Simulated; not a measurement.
# Mo2V2O8, PBE +U: a self-consistent calculation at fixed positions

Program: an electronic-structure code (development build), plane waves with its own PAW datasets. The cell is a known structure type with other elements put in, at an estimated volume. It was generated, and needn't be a real material.

## Input

Lengths are in Å, energies in eV and positions fractional. Keys for the starting density, mixing and convergence are left out.

```yaml
crystal:
  lattice:
    - [4.70553643, 0.0, 0.0]
    - [0.71942067, 5.80064806, 0.0]
    - [-0.20379602, -0.11565889, 4.88131966]
  atoms:
    - { symbol: Mo, position: [0.02109, 0.17346, 0.25401], spin: 2.0 }
    - { symbol: Mo, position: [0.97891, 0.82654, 0.74599], spin: -2.0 }
    - { symbol: V, position: [0.4956, 0.6596, 0.2456], spin: 2.0 }
    - { symbol: V, position: [0.5044, 0.3404, 0.7544], spin: -2.0 }
    - { symbol: O, position: [0.251, 0.3543, 0.426] }
    - { symbol: O, position: [0.749, 0.6457, 0.574] }
    - { symbol: O, position: [0.217, 0.8825, 0.43] }
    - { symbol: O, position: [0.783, 0.1175, 0.57] }
    - { symbol: O, position: [0.734, 0.3803, 0.096] }
    - { symbol: O, position: [0.266, 0.6197, 0.904] }
    - { symbol: O, position: [0.783, 0.9075, 0.053] }
    - { symbol: O, position: [0.217, 0.0925, 0.947] }
kpoints:
  mp_grid: { grid: [4, 3, 4], shift: [0.0, 0.5, 0.5] }
magnetization:
  spin_polarized: true
scf:
  occupations: { method: fermi_dirac }
hamiltonian:
  pseudopotentials: { kind: paw }
  xc: pbe
  hubbard:
    projectors: all-electron-ortho-atomic
    sites:
      - { species: Mo, l: d, u: 1.52, j: 0.89 }
      - { species: V, l: d, u: 5.09, j: 0.86 }
basis:
  ecutwfc: 420
```

## Result

- Free energy: -20274.3056 eV per cell, -1689.5255 eV per atom (its zero depends on the PAW datasets)
- Energy extrapolated to zero smearing: -20274.3002 eV per cell
- Valence electrons: 102
- k-points at the start of the run: 24
- Spin: collinear
- Total spin moment of the cell: about 0.0 μB

Electrons near each atom are the smooth valence density's integral over a sphere (radii in Å: Mo 1.40, V 1.40, O 0.95). The spheres may overlap, only waves up to 11 Å⁻¹ are summed, and the values aren't ionic charges. The spin moments are the program's own, from other spheres that don't overlap.

| Atom | Electrons | Spin moment, μB |
|---|---|---|
| Mo 1 | 13.88 | -0.05 |
| Mo 2 | 13.88 | 0.05 |
| V 3 | 12.61 | 1.98 |
| V 4 | 12.61 | -1.98 |
| O 5 | 5.81 | 0.03 |
| O 6 | 5.81 | -0.03 |
| O 7 | 5.80 | -0.01 |
| O 8 | 5.80 | 0.01 |
| O 9 | 5.82 | 0.00 |
| O 10 | 5.82 | 0.00 |
| O 11 | 5.76 | 0.00 |
| O 12 | 5.76 | 0.00 |

Long-wave Fourier components of the smooth valence density, as its integral over the cell times exp(-iG·r), in electrons:

| h k l | d, Å | Re | Im |
|---|---|---|---|
| 0 1 0 | 5.799 | 1.19 | 0.00 |
| 0 0 1 | 4.881 | -0.26 | 0.00 |
| 1 0 0 | 4.666 | 2.92 | 0.00 |
| 1 1 0 | 3.874 | 21.3 | 0.00 |
| 0 1 -1 | 3.779 | 2.88 | 0.00 |
| 0 1 1 | 3.692 | -2.70 | 0.00 |
| 1 0 -1 | 3.440 | 0.99 | 0.00 |
| 1 -1 0 | 3.436 | 22.7 | 0.00 |
| 1 0 1 | 3.310 | -4.02 | 0.00 |
| 1 1 -1 | 3.107 | 31.5 | 0.00 |
| 1 1 1 | 2.966 | -25.6 | 0.00 |
| 0 2 0 | 2.900 | -12.6 | 0.00 |
| 1 -1 -1 | 2.829 | -23.0 | 0.00 |
| 1 -1 1 | 2.791 | 21.4 | 0.00 |

This state isn't known to be the ground state.
